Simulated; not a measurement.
# CdNi3N, revPBE0: a self-consistent calculation at fixed positions

Program: an electronic-structure code (development build), plane waves with its own PAW datasets. The cell is strained, with displaced atoms. It was generated, and needn't be a real material.

## Input

Lengths are in Å, energies in eV and positions fractional. Keys for the starting density, mixing and convergence are left out.

```yaml
crystal:
  lattice:
    - [3.855173, -0.006471, 0.051741]
    - [-0.006471, 3.855107, 0.018036]
    - [0.051741, 0.018036, 3.855131]
  atoms:
    - { symbol: Cd, position: [0.017021, 0.980383, 0.958451] }
    - { symbol: Ni, position: [0.025229, 0.462199, 0.505895] }
    - { symbol: Ni, position: [0.512452, 0.023788, 0.45583] }
    - { symbol: Ni, position: [0.484252, 0.506489, 0.006328] }
    - { symbol: "N", position: [0.529683, 0.461348, 0.479381] }
kpoints:
  mp_grid: { grid: [3, 3, 3], shift: [0, 0, 0] }
magnetization:
  spin_polarized: false
scf:
  occupations: { method: fermi_dirac }
hamiltonian:
  pseudopotentials: { kind: paw }
  xc: revpbe0
basis:
  ecutwfc: 420
```

## Result

The hybrid ran on the mesh above. Its free energy and density were then corrected to a 5×5×5 mesh, by adding the change that a revPBE run showed between the two meshes.

- Free energy: -26167.7649 eV per cell, -5233.5530 eV per atom (its zero depends on the PAW datasets)
- Valence electrons: 79
- k-points at the start of the run: 14
- Spin: not polarised

Electrons near each atom are the smooth valence density's integral over a sphere (radii in Å: Cd 1.40, Ni 1.38, N 1.02). The spheres may overlap, only waves up to 11 Å⁻¹ are summed, and the values aren't ionic charges.

| Atom | Electrons |
|---|---|
| Cd 1 | 18.95 |
| Ni 2 | 18.18 |
| Ni 3 | 18.39 |
| Ni 4 | 18.18 |
| N 5 | 5.19 |

Long-wave Fourier components of the smooth valence density, as its integral over the cell times exp(-iG·r), in electrons:

| h k l | d, Å | Re | Im |
|---|---|---|---|
| 0 1 0 | 3.855 | -3.24 | -4.24 |
| 1 0 0 | 3.854 | -3.55 | -3.64 |
| 0 0 1 | 3.854 | -3.38 | -0.68 |
| 1 0 1 | 2.763 | 2.45 | 6.14 |
| 0 1 1 | 2.739 | 1.34 | 7.88 |
| 1 -1 0 | 2.730 | 2.89 | 1.75 |
| 1 1 0 | 2.721 | 2.90 | 3.04 |
| 0 1 -1 | 2.713 | 3.09 | 7.59 |
| 1 0 -1 | 2.689 | 0.91 | -10.2 |
| 1 1 1 | 2.250 | 42.3 | 3.68 |
| 1 -1 1 | 2.241 | 40.8 | 1.33 |
| 1 -1 -1 | 2.215 | 40.2 | -7.88 |
| 1 1 -1 | 2.196 | 40.0 | -5.38 |
| 0 2 0 | 1.927 | 39.3 | 3.82 |

This state isn't known to be the ground state.
